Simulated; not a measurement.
# Ge6Ta3, PBEsol: a self-consistent calculation at fixed positions

Program: an electronic-structure code (development build), plane waves with its own PAW datasets. The cell matches entry 1528656 of the Crystallography Open Database, at 0.977 times its volume per atom.

## Input

Lengths are in Å, energies in eV and positions fractional. Keys for the starting density, mixing and convergence are left out.

```yaml
crystal:
  lattice:
    - [4.89973871, 0.0, 0.0]
    - [-2.44986935, 4.24329477, 0.0]
    - [0.0, 0.0, 6.67785369]
  atoms:
    - { symbol: Ge, position: [0.164, 0.328, 0.5] }
    - { symbol: Ge, position: [0.836, 0.164, 0.83333] }
    - { symbol: Ge, position: [0.672, 0.836, 0.16667] }
    - { symbol: Ge, position: [0.836, 0.672, 0.5] }
    - { symbol: Ge, position: [0.164, 0.836, 0.83333] }
    - { symbol: Ge, position: [0.328, 0.164, 0.16667] }
    - { symbol: Ta, position: [0.5, 0.0, 0.5] }
    - { symbol: Ta, position: [0.5, 0.5, 0.83333] }
    - { symbol: Ta, position: [0.0, 0.5, 0.16667] }
kpoints:
  mp_grid: { grid: [4, 4, 3], shift: [0.0, 0.0, 0.0] }
magnetization:
  spin_polarized: false
scf:
  occupations: { method: fermi_dirac, width: 0.015 }
hamiltonian:
  pseudopotentials: { kind: paw }
  xc: pbesol
basis:
  ecutwfc: 420
```

## Result

- Free energy: -54943.2833 eV per cell, -6104.8093 eV per atom (its zero depends on the PAW datasets)
- Energy extrapolated to zero smearing: -54943.2808 eV per cell
- Valence electrons: 123
- k-points at the start of the run: 8
- Spin: not polarised

Electrons near each atom are the smooth valence density's integral over a sphere (radii in Å: Ge 1.40, Ta 1.40). The spheres may overlap, only waves up to 11 Å⁻¹ are summed, and the values aren't ionic charges.

| Atom | Electrons |
|---|---|
| Ge 1 | 13.29 |
| Ge 2 | 13.29 |
| Ge 3 | 13.29 |
| Ge 4 | 13.29 |
| Ge 5 | 13.29 |
| Ge 6 | 13.29 |
| Ta 7 | 11.40 |
| Ta 8 | 11.41 |
| Ta 9 | 11.41 |

Long-wave Fourier components of the smooth valence density, as its integral over the cell times exp(-iG·r), in electrons:

| h k l | d, Å | Re | Im |
|---|---|---|---|
| 0 1 0 | 4.243 | 3.66 | 0.00 |
| 1 0 0 | 4.243 | 3.66 | 0.00 |
| 1 -1 0 | 4.243 | 3.66 | 0.00 |
| 0 1 1 | 3.581 | 5.02 | 0.00 |
| 0 1 -1 | 3.581 | 5.02 | 0.00 |
| 1 0 1 | 3.581 | -2.51 | 4.35 |
| 1 0 -1 | 3.581 | -2.51 | -4.35 |
| 1 -1 1 | 3.581 | -2.51 | -4.35 |
| 1 -1 -1 | 3.581 | -2.51 | 4.35 |
| 0 1 2 | 2.624 | -6.58 | 0.00 |
| 0 1 -2 | 2.624 | -6.58 | 0.00 |
| 1 0 2 | 2.624 | 3.29 | 5.71 |
| 1 0 -2 | 2.624 | 3.29 | -5.71 |
| 1 -1 2 | 2.624 | 3.29 | -5.71 |

This state isn't known to be the ground state.
